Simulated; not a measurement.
# In8Co4, r2SCAN: a self-consistent calculation at fixed positions

Program: an electronic-structure code (development build), plane waves with its own PAW datasets. The cell is strained, with displaced atoms. It was generated, and needn't be a real material.

## Input

Lengths are in Å, energies in eV and positions fractional. Keys for the starting density, mixing and convergence are left out.

```yaml
crystal:
  lattice:
    - [-4.773898, 0.008731, 2.663143]
    - [0.037041, -0.01247, 5.392219]
    - [-0.009887, 9.002063, 2.675043]
  atoms:
    - { symbol: In, position: [0.723834, 0.542292, 0.417852] }
    - { symbol: In, position: [0.779196, 0.709908, 0.081152] }
    - { symbol: In, position: [0.253415, 0.449323, 0.582584] }
    - { symbol: In, position: [0.266256, 0.265233, 0.931873] }
    - { symbol: In, position: [0.06695, 0.977167, 0.249647] }
    - { symbol: In, position: [0.446184, 0.276617, 0.251505] }
    - { symbol: In, position: [0.945773, 0.039122, 0.734194] }
    - { symbol: In, position: [0.562098, 0.717657, 0.743176] }
    - { symbol: Co, position: [0.758277, 0.292028, 0.993749] }
    - { symbol: Co, position: [0.741703, 0.012902, 0.500741] }
    - { symbol: Co, position: [0.278249, 0.737216, 0.000914] }
    - { symbol: Co, position: [0.243078, 0.998251, 0.497655] }
kpoints:
  mp_grid: { grid: [4, 4, 2], shift: [0.5, 0.0, 0.0] }
magnetization:
  spin_polarized: false
scf:
  occupations: { method: fermi_dirac }
  lower_state_search: "off"
hamiltonian:
  pseudopotentials: { kind: paw }
  xc: r2scan
basis:
  ecutwfc: 500
```

## Result

- Free energy: -65419.1288 eV per cell, -5451.5941 eV per atom (its zero depends on the PAW datasets)
- Energy extrapolated to zero smearing: -65418.9436 eV per cell
- Valence electrons: 172
- k-points at the start of the run: 16
- Spin: not polarised

Electrons near each atom are the smooth valence density's integral over a sphere (radii in Å: In 1.40, Co 1.39). The spheres may overlap, only waves up to 11 Å⁻¹ are summed, and the values aren't ionic charges.

| Atom | Electrons |
|---|---|
| In 1 | 11.48 |
| In 2 | 11.47 |
| In 3 | 11.44 |
| In 4 | 11.47 |
| In 5 | 11.49 |
| In 6 | 11.50 |
| In 7 | 11.50 |
| In 8 | 11.53 |
| Co 9 | 16.57 |
| Co 10 | 16.61 |
| Co 11 | 16.55 |
| Co 12 | 16.64 |

Long-wave Fourier components of the smooth valence density, as its integral over the cell times exp(-iG·r), in electrons:

| h k l | d, Å | Re | Im |
|---|---|---|---|
| 0 0 1 | 9.008 | -1.28 | -0.54 |
| 1 0 0 | 4.792 | -3.19 | -0.29 |
| 0 1 0 | 4.580 | 18.0 | -2.41 |
| 0 1 1 | 4.564 | -25.4 | 1.26 |
| 1 1 0 | 4.523 | 22.4 | -6.92 |
| 1 1 1 | 4.521 | 17.6 | -3.87 |
| 0 0 2 | 4.504 | 41.6 | -2.35 |
| 1 0 1 | 4.242 | 3.27 | -0.73 |
| 1 0 -1 | 4.220 | -3.05 | -0.47 |
| 0 1 -1 | 3.727 | -18.2 | 1.24 |
| 0 1 2 | 3.702 | 9.99 | -1.53 |
| 1 1 -1 | 3.689 | 8.01 | -4.54 |
| 1 1 2 | 3.686 | 15.2 | -1.82 |
| 1 0 2 | 3.292 | -2.90 | -4.57 |

This state isn't known to be the ground state.
